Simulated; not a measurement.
# TbS2Rb, PBE: a self-consistent calculation at fixed positions

Program: an electronic-structure code (development build), plane waves with its own PAW datasets. The cell is strained, with displaced atoms. It was generated, and needn't be a real material.

## Input

Lengths are in Å, energies in eV and positions fractional. Keys for the starting density, mixing and convergence are left out.

```yaml
crystal:
  lattice:
    - [2.108102, 3.631056, -0.001077]
    - [-1.976796, 3.555247, 0.043242]
    - [-2.103389, 1.205303, 7.564302]
  atoms:
    - { symbol: Tb, position: [0.576472, 0.900822, 0.506313] }
    - { symbol: S, position: [0.201482, 0.581786, 0.67594] }
    - { symbol: S, position: [0.713328, 0.528081, 0.307082] }
    - { symbol: Rb, position: [0.085046, 0.001684, 0.991264] }
kpoints:
  mp_grid: { grid: [5, 5, 3], shift: [0.0, 0.0, 0.0] }
magnetization:
  spin_polarized: false
scf:
  occupations: { method: fermi_dirac }
  lower_state_search: "off"
hamiltonian:
  pseudopotentials: { kind: paw }
  xc: pbe
basis:
  ecutwfc: 420
```

## Result

- Free energy: -15015.9958 eV per cell, -3753.9989 eV per atom (its zero depends on the PAW datasets)
- Energy extrapolated to zero smearing: -15015.5897 eV per cell
- Valence electrons: 40
- k-points at the start of the run: 38
- Spin: not polarised

Electrons near each atom are the smooth valence density's integral over a sphere (radii in Å: Tb 1.40, S 1.32, Rb 1.40). The spheres may overlap, only waves up to 11 Å⁻¹ are summed, and the values aren't ionic charges.

| Atom | Electrons |
|---|---|
| Tb 1 | 17.04 |
| S 2 | 5.45 |
| S 3 | 5.43 |
| Rb 4 | 7.49 |

Long-wave Fourier components of the smooth valence density, as its integral over the cell times exp(-iG·r), in electrons:

| h k l | d, Å | Re | Im |
|---|---|---|---|
| 0 0 1 | 7.533 | -13.8 | 0.85 |
| 0 0 2 | 3.767 | 13.6 | -1.03 |
| 1 0 0 | 3.554 | -6.91 | 3.52 |
| 1 1 0 | 3.540 | -7.64 | -4.53 |
| 0 1 1 | 3.466 | -4.16 | -7.37 |
| 1 0 -1 | 3.449 | 9.58 | -9.56 |
| 1 1 1 | 3.435 | 10.6 | -0.82 |
| 0 1 0 | 3.314 | 9.00 | 9.40 |
| 1 0 1 | 3.022 | 18.6 | -6.17 |
| 1 1 -1 | 3.014 | 19.6 | -0.86 |
| 0 1 2 | 3.005 | 18.3 | 5.39 |
| 1 0 -2 | 2.838 | -3.78 | 2.63 |
| 1 1 2 | 2.829 | -4.48 | -2.26 |
| 0 1 -1 | 2.731 | -2.63 | -7.92 |

This state isn't known to be the ground state.
